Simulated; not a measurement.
# P6Ge2, PBE: a self-consistent calculation at fixed positions

Program: an electronic-structure code (development build), plane waves with its own PAW datasets. The cell is a known structure type with other elements put in, then strained and with its atoms displaced. It was generated, and needn't be a real material.

## Input

Lengths are in Å, energies in eV and positions fractional. Keys for the starting density, mixing and convergence are left out.

```yaml
crystal:
  lattice:
    - [3.597581, 1.940162, 3.320963]
    - [-3.553333, 1.895537, 3.301504]
    - [-0.016523, -3.840663, 3.314251]
  atoms:
    - { symbol: P, position: [0.786346, 0.25905, 0.817197] }
    - { symbol: P, position: [0.794454, 0.826821, 0.255791] }
    - { symbol: P, position: [0.256622, 0.754417, 0.790004] }
    - { symbol: P, position: [0.246915, 0.720102, 0.171998] }
    - { symbol: P, position: [0.717414, 0.200391, 0.219953] }
    - { symbol: P, position: [0.193643, 0.196673, 0.711876] }
    - { symbol: Ge, position: [0.280718, 0.220719, 0.245761] }
    - { symbol: Ge, position: [0.751252, 0.77327, 0.745251] }
kpoints:
  mp_grid: { grid: [4, 4, 4], shift: [0.5, 0.5, 0.5] }
magnetization:
  spin_polarized: false
scf:
  occupations: { method: fermi_dirac }
  lower_state_search: "off"
hamiltonian:
  pseudopotentials: { kind: paw }
  xc: pbe
basis:
  ecutwfc: 420
```

## Result

- Free energy: -13121.5585 eV per cell, -1640.1948 eV per atom (its zero depends on the PAW datasets)
- Energy extrapolated to zero smearing: -13121.5290 eV per cell
- Valence electrons: 58
- k-points at the start of the run: 32
- Spin: not polarised

Electrons near each atom are the smooth valence density's integral over a sphere (radii in Å: P 1.39, Ge 1.40). The spheres may overlap, only waves up to 11 Å⁻¹ are summed, and the values aren't ionic charges.

| Atom | Electrons |
|---|---|
| P 1 | 5.01 |
| P 2 | 4.97 |
| P 3 | 5.02 |
| P 4 | 4.95 |
| P 5 | 5.35 |
| P 6 | 4.77 |
| Ge 7 | 13.09 |
| Ge 8 | 12.91 |

Long-wave Fourier components of the smooth valence density, as its integral over the cell times exp(-iG·r), in electrons:

| h k l | d, Å | Re | Im |
|---|---|---|---|
| 1 0 0 | 5.215 | -0.02 | 0.15 |
| 0 1 0 | 5.149 | 7.03 | -0.01 |
| 0 0 1 | 4.984 | 3.53 | -0.05 |
| 0 1 1 | 3.847 | -17.3 | -1.02 |
| 1 0 1 | 3.847 | -16.3 | 2.73 |
| 1 1 0 | 3.760 | -15.4 | 2.78 |
| 1 -1 0 | 3.575 | 15.5 | -0.77 |
| 1 0 -1 | 3.401 | 15.7 | -3.46 |
| 0 1 -1 | 3.364 | 16.3 | 1.21 |
| 1 1 1 | 3.312 | 6.54 | 0.72 |
| 1 -1 -1 | 2.917 | 1.52 | -0.39 |
| 1 -1 1 | 2.894 | -7.00 | 0.65 |
| 1 1 -1 | 2.764 | 0.14 | -0.03 |
| 2 0 0 | 2.607 | -23.9 | 3.42 |

This state isn't known to be the ground state.
